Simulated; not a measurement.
# Yb6Lu10, a composed functional: a self-consistent calculation at fixed positions

Program: an electronic-structure code (development build), plane waves with its own PAW datasets. The cell is a known structure type with other elements put in, at an estimated volume. It was generated, and needn't be a real material.

## Input

Lengths are in Å, energies in eV and positions fractional. Keys for the starting density, mixing and convergence are left out.

```yaml
crystal:
  lattice:
    - [8.621505, 0.0, 0.0]
    - [-4.310753, 7.466444, 0.0]
    - [0.0, 0.0, 6.457718]
  atoms:
    - { symbol: Yb, position: [0.6045, 0.0, 0.25] }
    - { symbol: Yb, position: [0.6045, 0.6045, 0.75] }
    - { symbol: Yb, position: [0.0, 0.6045, 0.25] }
    - { symbol: Yb, position: [0.3955, 0.0, 0.75] }
    - { symbol: Yb, position: [0.3955, 0.3955, 0.25] }
    - { symbol: Yb, position: [0.0, 0.3955, 0.75] }
    - { symbol: Lu, position: [0.24124, 0.0, 0.25] }
    - { symbol: Lu, position: [0.24124, 0.24124, 0.75] }
    - { symbol: Lu, position: [0.0, 0.24124, 0.25] }
    - { symbol: Lu, position: [0.75876, 0.0, 0.75] }
    - { symbol: Lu, position: [0.75876, 0.75876, 0.25] }
    - { symbol: Lu, position: [0.0, 0.75876, 0.75] }
    - { symbol: Lu, position: [0.6667, 0.3333, 0.0] }
    - { symbol: Lu, position: [0.3334, 0.6667, 0.5] }
    - { symbol: Lu, position: [0.3333, 0.6667, 0.0] }
    - { symbol: Lu, position: [0.6666, 0.3333, 0.5] }
kpoints:
  mp_grid: { grid: [3, 3, 3], shift: [0.0, 0.0, 0.0] }
magnetization:
  spin_polarized: false
scf:
  occupations: { method: fermi_dirac }
  lower_state_search: "off"
hamiltonian:
  pseudopotentials: { kind: paw }
  xc: { exchange: slater, correlation: lda }
basis:
  ecutwfc: 420
```

## Result

- Free energy: -226290.7374 eV per cell, -14143.1711 eV per atom (its zero depends on the PAW datasets)
- Energy extrapolated to zero smearing: -226290.3695 eV per cell
- Valence electrons: 394
- k-points at the start of the run: 10
- Spin: not polarised

Electrons near each atom are the smooth valence density's integral over a sphere (radii in Å: Yb 1.40, Lu 1.40). The spheres may overlap, only waves up to 11 Å⁻¹ are summed, and the values aren't ionic charges.

| Atom | Electrons |
|---|---|
| Yb 1 | 22.33 |
| Yb 2 | 22.33 |
| Yb 3 | 22.33 |
| Yb 4 | 22.33 |
| Yb 5 | 22.33 |
| Yb 6 | 22.33 |
| Lu 7 | 22.92 |
| Lu 8 | 22.92 |
| Lu 9 | 22.92 |
| Lu 10 | 22.92 |
| Lu 11 | 22.92 |
| Lu 12 | 22.92 |
| Lu 13 | 23.09 |
| Lu 14 | 23.09 |
| Lu 15 | 23.09 |
| Lu 16 | 23.09 |

Long-wave Fourier components of the smooth valence density, as its integral over the cell times exp(-iG·r), in electrons:

| h k l | d, Å | Re | Im |
|---|---|---|---|
| 0 1 0 | 7.466 | -21.0 | 0.00 |
| 1 0 0 | 7.466 | -21.0 | 0.00 |
| 1 -1 0 | 7.466 | -21.0 | 0.00 |
| 1 0 1 | 4.884 | 0.02 | 0.00 |
| 1 0 -1 | 4.884 | 0.02 | 0.00 |
| 1 -1 1 | 4.884 | -0.02 | 0.00 |
| 1 -1 -1 | 4.884 | -0.02 | 0.00 |
| 1 1 0 | 4.311 | -6.35 | 0.00 |
| 1 -2 0 | 4.311 | -6.35 | 0.00 |
| 2 -1 0 | 4.311 | -6.35 | 0.00 |
| 0 2 0 | 3.733 | -21.0 | 0.00 |
| 2 0 0 | 3.733 | -20.9 | 0.00 |
| 2 -2 0 | 3.733 | -20.9 | 0.00 |
| 1 1 1 | 3.585 | 7.88 | 0.00 |

This state isn't known to be the ground state.
